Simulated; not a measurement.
# LaB6, PBE: a self-consistent calculation at fixed positions

Program: an electronic-structure code (development build), plane waves with its own PAW datasets. The cell is disordered. It was generated, and needn't be a real material.

## Input

Lengths are in Å, energies in eV and positions fractional. Keys for the starting density, mixing and convergence are left out.

```yaml
crystal:
  lattice:
    - [4.041564, -0.094819, -0.023504]
    - [-0.206952, 4.578553, 1.3859]
    - [-0.98326, 0.388761, 4.31194]
  atoms:
    - { symbol: La, position: [0.844903, 0.923854, 0.160094] }
    - { symbol: B, position: [0.440101, 0.770083, 0.591035] }
    - { symbol: B, position: [0.826687, 0.334271, 0.524365] }
    - { symbol: B, position: [0.573152, 0.461397, 0.008169] }
    - { symbol: B, position: [0.316152, 0.290443, 0.711834] }
    - { symbol: B, position: [0.95933, 0.600183, 0.817634] }
    - { symbol: B, position: [0.402567, 0.190185, 0.365364] }
kpoints:
  mp_grid: { grid: [5, 4, 5], shift: [0.0, 0.5, 0.0] }
magnetization:
  spin_polarized: false
scf:
  occupations: { method: fermi_dirac }
  lower_state_search: "off"
hamiltonian:
  pseudopotentials: { kind: paw }
  xc: pbe
basis:
  ecutwfc: 420
```

## Result

- Free energy: -7180.3614 eV per cell, -1025.7659 eV per atom (its zero depends on the PAW datasets)
- Energy extrapolated to zero smearing: -7180.3206 eV per cell
- Valence electrons: 29
- k-points at the start of the run: 50
- Spin: not polarised

Electrons near each atom are the smooth valence density's integral over a sphere (radii in Å: La 1.40, B 1.15). The spheres may overlap, only waves up to 11 Å⁻¹ are summed, and the values aren't ionic charges.

| Atom | Electrons |
|---|---|
| La 1 | 8.51 |
| B 2 | 2.74 |
| B 3 | 2.68 |
| B 4 | 3.02 |
| B 5 | 2.74 |
| B 6 | 2.59 |
| B 7 | 2.93 |

Long-wave Fourier components of the smooth valence density, as its integral over the cell times exp(-iG·r), in electrons:

| h k l | d, Å | Re | Im |
|---|---|---|---|
| 0 1 0 | 4.439 | 1.75 | 0.16 |
| 0 0 1 | 4.016 | 0.69 | -1.73 |
| 1 0 0 | 3.934 | 0.27 | 4.44 |
| 0 1 1 | 3.745 | 1.54 | -3.45 |
| 1 0 -1 | 3.183 | -1.51 | 3.95 |
| 1 -1 -1 | 3.010 | 2.78 | 3.05 |
| 1 1 0 | 2.975 | -0.58 | 3.32 |
| 1 -1 0 | 2.915 | 3.28 | -0.47 |
| 0 1 -1 | 2.546 | -0.21 | 4.78 |
| 1 0 1 | 2.544 | 3.57 | 1.30 |
| 1 1 1 | 2.489 | 3.28 | 1.45 |
| 0 2 1 | 2.344 | 4.37 | -1.21 |
| 1 1 -1 | 2.303 | -1.28 | 2.67 |
| 0 2 0 | 2.220 | -0.10 | 1.88 |

This state isn't known to be the ground state.
